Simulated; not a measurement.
# Ge2YbRh2, PBE: a self-consistent calculation at fixed positions

Program: an electronic-structure code (development build), plane waves with its own PAW datasets. The cell is strained, with displaced atoms. It was generated, and needn't be a real material.

## Input

Lengths are in Å, energies in eV and positions fractional. Keys for the starting density, mixing and convergence are left out.

```yaml
crystal:
  lattice:
    - [0.007714, 4.179755, 0.044849]
    - [4.240595, 0.007714, 0.094984]
    - [2.006476, 2.03817, -4.723631]
  atoms:
    - { symbol: Ge, position: [0.411103, 0.342646, 0.265191] }
    - { symbol: Ge, position: [0.627085, 0.637807, 0.739797] }
    - { symbol: Yb, position: [0.053257, 0.973411, 0.952158] }
    - { symbol: Rh, position: [0.738384, 0.228322, 0.508034] }
    - { symbol: Rh, position: [0.268942, 0.7166, 0.484616] }
kpoints:
  mp_grid: { grid: [5, 5, 4], shift: [0.5, 0.0, 0.0] }
magnetization:
  spin_polarized: false
scf:
  occupations: { method: fermi_dirac }
  lower_state_search: "off"
hamiltonian:
  pseudopotentials: { kind: paw }
  xc: pbe
basis:
  ecutwfc: 420
```

## Result

- Free energy: -35193.6944 eV per cell, -7038.7389 eV per atom (its zero depends on the PAW datasets)
- Energy extrapolated to zero smearing: -35193.6113 eV per cell
- Valence electrons: 86
- k-points at the start of the run: 51
- Spin: not polarised

Electrons near each atom are the smooth valence density's integral over a sphere (radii in Å: Ge 1.40, Yb 1.40, Rh 1.40). The spheres may overlap, only waves up to 11 Å⁻¹ are summed, and the values aren't ionic charges.

| Atom | Electrons |
|---|---|
| Ge 1 | 13.71 |
| Ge 2 | 13.57 |
| Yb 3 | 22.05 |
| Rh 4 | 16.69 |
| Rh 5 | 16.61 |

Long-wave Fourier components of the smooth valence density, as its integral over the cell times exp(-iG·r), in electrons:

| h k l | d, Å | Re | Im |
|---|---|---|---|
| 0 0 1 | 4.789 | -10.6 | 5.38 |
| 0 1 0 | 3.944 | 4.39 | 2.17 |
| 1 0 0 | 3.862 | -1.81 | -4.04 |
| 0 1 1 | 3.809 | 2.98 | 8.19 |
| 1 0 1 | 3.799 | 6.95 | 1.01 |
| 1 1 1 | 2.979 | 14.4 | -2.98 |
| 1 -1 0 | 2.971 | 11.9 | -7.11 |
| 0 1 -1 | 2.609 | 29.2 | -0.94 |
| 1 1 0 | 2.587 | 32.5 | 0.38 |
| 1 0 -1 | 2.565 | 27.0 | -10.2 |
| 1 -1 1 | 2.544 | 26.9 | -4.99 |
| 1 0 2 | 2.510 | 29.8 | 1.59 |
| 1 -1 -1 | 2.506 | 30.1 | -14.8 |
| 0 1 2 | 2.494 | 19.6 | 9.72 |

This state isn't known to be the ground state.
